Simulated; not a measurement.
# Ag5Eu, PBE: a self-consistent calculation at fixed positions

Program: an electronic-structure code (development build), plane waves with its own PAW datasets. The cell is strained, with displaced atoms. It was generated, and needn't be a real material.

## Input

Lengths are in Å, energies in eV and positions fractional. Keys for the starting density, mixing and convergence are left out.

```yaml
crystal:
  lattice:
    - [5.269616, -0.000431, -0.011538]
    - [-2.635181, 4.750693, -0.084202]
    - [-0.009534, -0.085844, 4.611032]
  atoms:
    - { symbol: Ag, position: [0.324144, 0.68783, 0.978283] }
    - { symbol: Ag, position: [0.671717, 0.332211, 0.002446] }
    - { symbol: Ag, position: [0.506174, 0.008686, 0.50718] }
    - { symbol: Ag, position: [0.497385, 0.520063, 0.498361] }
    - { symbol: Ag, position: [0.998298, 0.487848, 0.511142] }
    - { symbol: Eu, position: [0.997456, 0.003032, 0.00196] }
kpoints:
  mp_grid: { grid: [4, 4, 4], shift: [0.0, 0.0, 0.5] }
magnetization:
  spin_polarized: false
scf:
  occupations: { method: fermi_dirac }
  lower_state_search: "off"
hamiltonian:
  pseudopotentials: { kind: paw }
  xc: pbe
basis:
  ecutwfc: 420
```

## Result

- Free energy: -46712.7662 eV per cell, -7785.4610 eV per atom (its zero depends on the PAW datasets)
- Energy extrapolated to zero smearing: -46712.2844 eV per cell
- Valence electrons: 112
- k-points at the start of the run: 32
- Spin: not polarised

Electrons near each atom are the smooth valence density's integral over a sphere (radii in Å: Ag 1.40, Eu 1.40). The spheres may overlap, only waves up to 11 Å⁻¹ are summed, and the values aren't ionic charges.

| Atom | Electrons |
|---|---|
| Ag 1 | 18.26 |
| Ag 2 | 18.22 |
| Ag 3 | 18.26 |
| Ag 4 | 18.26 |
| Ag 5 | 18.30 |
| Eu 6 | 14.72 |

Long-wave Fourier components of the smooth valence density, as its integral over the cell times exp(-iG·r), in electrons:

| h k l | d, Å | Re | Im |
|---|---|---|---|
| 0 1 0 | 4.748 | -16.7 | 0.55 |
| 0 0 1 | 4.609 | -3.02 | 3.40 |
| 1 -1 0 | 4.608 | -21.9 | 2.06 |
| 1 0 0 | 4.607 | -17.5 | 0.55 |
| 0 1 -1 | 3.371 | 14.0 | 1.43 |
| 1 0 -1 | 3.295 | 9.74 | 0.05 |
| 1 -1 1 | 3.283 | 6.38 | -6.42 |
| 0 1 1 | 3.247 | 10.1 | -0.41 |
| 1 -1 -1 | 3.235 | 9.44 | -0.63 |
| 1 0 1 | 3.223 | 13.1 | -0.69 |
| 1 -2 0 | 2.714 | 20.0 | -1.91 |
| 1 1 0 | 2.713 | 20.3 | -2.39 |
| 2 -1 0 | 2.635 | 19.6 | 0.99 |
| 0 2 0 | 2.374 | 25.3 | -0.81 |

This state isn't known to be the ground state.
